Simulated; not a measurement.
# PrS, PBE: a self-consistent calculation at fixed positions

Program: an electronic-structure code (development build), plane waves with its own PAW datasets. The cell is a known structure type with other elements put in, then strained and with its atoms displaced. It was generated, and needn't be a real material.

## Input

Lengths are in Å, energies in eV and positions fractional. Keys for the starting density, mixing and convergence are left out.

```yaml
crystal:
  lattice:
    - [0.06053, 2.875799, 2.984955]
    - [3.149616, 0.062663, 2.982823]
    - [3.211767, 2.935817, 0.000512]
  atoms:
    - { symbol: Pr, position: [0.043234, 0.957858, 0.076522] }
    - { symbol: S, position: [0.441928, 0.506955, 0.613134] }
kpoints:
  mp_grid: { grid: [5, 5, 5], shift: [0.5, 0.0, 0.0] }
magnetization:
  spin_polarized: false
scf:
  occupations: { method: fermi_dirac }
  lower_state_search: "off"
hamiltonian:
  pseudopotentials: { kind: paw }
  xc: pbe
basis:
  ecutwfc: 420
```

## Result

- Free energy: -7839.8719 eV per cell, -3919.9359 eV per atom (its zero depends on the PAW datasets)
- Energy extrapolated to zero smearing: -7839.6354 eV per cell
- Valence electrons: 19
- k-points at the start of the run: 63
- Spin: not polarised

Electrons near each atom are the smooth valence density's integral over a sphere (radii in Å: Pr 1.40, S 1.32). The spheres may overlap, only waves up to 11 Å⁻¹ are summed, and the values aren't ionic charges.

| Atom | Electrons |
|---|---|
| Pr 1 | 10.42 |
| S 2 | 5.38 |

Long-wave Fourier components of the smooth valence density, as its integral over the cell times exp(-iG·r), in electrons:

| h k l | d, Å | Re | Im |
|---|---|---|---|
| 1 1 1 | 3.507 | 2.91 | -1.93 |
| 0 0 1 | 3.506 | 3.51 | -0.95 |
| 1 0 0 | 3.414 | 3.37 | -2.97 |
| 0 1 0 | 3.411 | 3.15 | 1.89 |
| 0 1 1 | 3.148 | 7.99 | -3.27 |
| 1 1 0 | 2.984 | 8.06 | 0.79 |
| 1 0 1 | 2.873 | 6.11 | -4.40 |
| 1 1 2 | 2.167 | 2.26 | -3.51 |
| 1 0 -1 | 2.166 | 3.56 | 1.64 |
| 1 2 1 | 2.165 | 4.03 | -1.14 |
| 1 -1 0 | 2.080 | 3.25 | -1.03 |
| 2 1 1 | 2.070 | 2.90 | -1.88 |
| 0 1 -1 | 2.068 | 2.72 | 2.40 |
| 0 1 2 | 1.895 | 1.54 | -0.81 |

This state isn't known to be the ground state.
